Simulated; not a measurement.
# Y4F4S3, PBEsol: a self-consistent calculation at fixed positions

Program: an electronic-structure code (development build), plane waves with its own PAW datasets. The cell is a crystal's, with a point defect. It was generated, and needn't be a real material.

## Input

Lengths are in Å, energies in eV and positions fractional. Keys for the starting density, mixing and convergence are left out.

```yaml
crystal:
  lattice:
    - [4.061837, -0.027901, 0.071558]
    - [-2.055082, 3.29728, 0.021519]
    - [0.294444, 0.27224, 16.188768]
  atoms:
    - { symbol: "Y", position: [0.341256, 0.669525, 0.24854] }
    - { symbol: "Y", position: [0.66826, 0.332369, 0.745732] }
    - { symbol: F, position: [0.338058, 0.65732, 0.752131] }
    - { symbol: F, position: [0.666694, 0.338989, 0.246703] }
    - { symbol: S, position: [0.323133, 0.664825, 0.085583] }
    - { symbol: S, position: [0.649025, 0.314618, 0.58508] }
    - { symbol: S, position: [0.66172, 0.327236, 0.913781] }
    - { symbol: F, position: [0.008727, 0.003461, 0.249528] }
    - { symbol: F, position: [0.992976, 0.998525, 0.748548] }
    - { symbol: "Y", position: [0.004034, 0.006996, 0.001344] }
    - { symbol: "Y", position: [0.99517, 0.993259, 0.502083] }
kpoints:
  mp_grid: { grid: [5, 6, 2], shift: [0.5, 0.0, 0.0] }
magnetization:
  spin_polarized: false
scf:
  occupations: { method: fermi_dirac }
  lower_state_search: "off"
hamiltonian:
  pseudopotentials: { kind: paw }
  xc: pbesol
basis:
  ecutwfc: 420
```

## Result

- Free energy: -21056.3615 eV per cell, -1914.2147 eV per atom (its zero depends on the PAW datasets)
- Energy extrapolated to zero smearing: -21056.3145 eV per cell
- Valence electrons: 90
- k-points at the start of the run: 32
- Spin: not polarised

Electrons near each atom are the smooth valence density's integral over a sphere (radii in Å: Y 1.40, F 0.96, S 1.32). The spheres may overlap, only waves up to 11 Å⁻¹ are summed, and the values aren't ionic charges.

| Atom | Electrons |
|---|---|
| Y 1 | 8.92 |
| Y 2 | 8.99 |
| F 3 | 6.77 |
| F 4 | 6.77 |
| S 5 | 5.51 |
| S 6 | 5.51 |
| S 7 | 5.46 |
| F 8 | 6.77 |
| F 9 | 6.77 |
| Y 10 | 8.98 |
| Y 11 | 8.84 |

Long-wave Fourier components of the smooth valence density, as its integral over the cell times exp(-iG·r), in electrons:

| h k l | d, Å | Re | Im |
|---|---|---|---|
| 0 0 1 | 16.174 | 5.01 | 3.05 |
| 0 0 2 | 8.087 | -19.3 | -6.02 |
| 0 0 3 | 5.391 | -0.44 | 4.76 |
| 0 0 4 | 4.043 | 45.6 | -2.36 |
| 1 -1 0 | 3.476 | 7.34 | -2.57 |
| 1 0 0 | 3.429 | 6.19 | 2.68 |
| 1 -1 1 | 3.407 | 2.36 | 1.95 |
| 1 -1 -1 | 3.390 | -5.28 | 3.29 |
| 1 0 1 | 3.388 | -6.04 | -3.71 |
| 1 0 -1 | 3.322 | 3.74 | -1.87 |
| 0 1 0 | 3.282 | 6.75 | -2.96 |
| 0 1 1 | 3.238 | 2.69 | 1.26 |
| 0 0 5 | 3.235 | -2.36 | 1.46 |
| 1 0 2 | 3.214 | 7.28 | 1.98 |

This state isn't known to be the ground state.
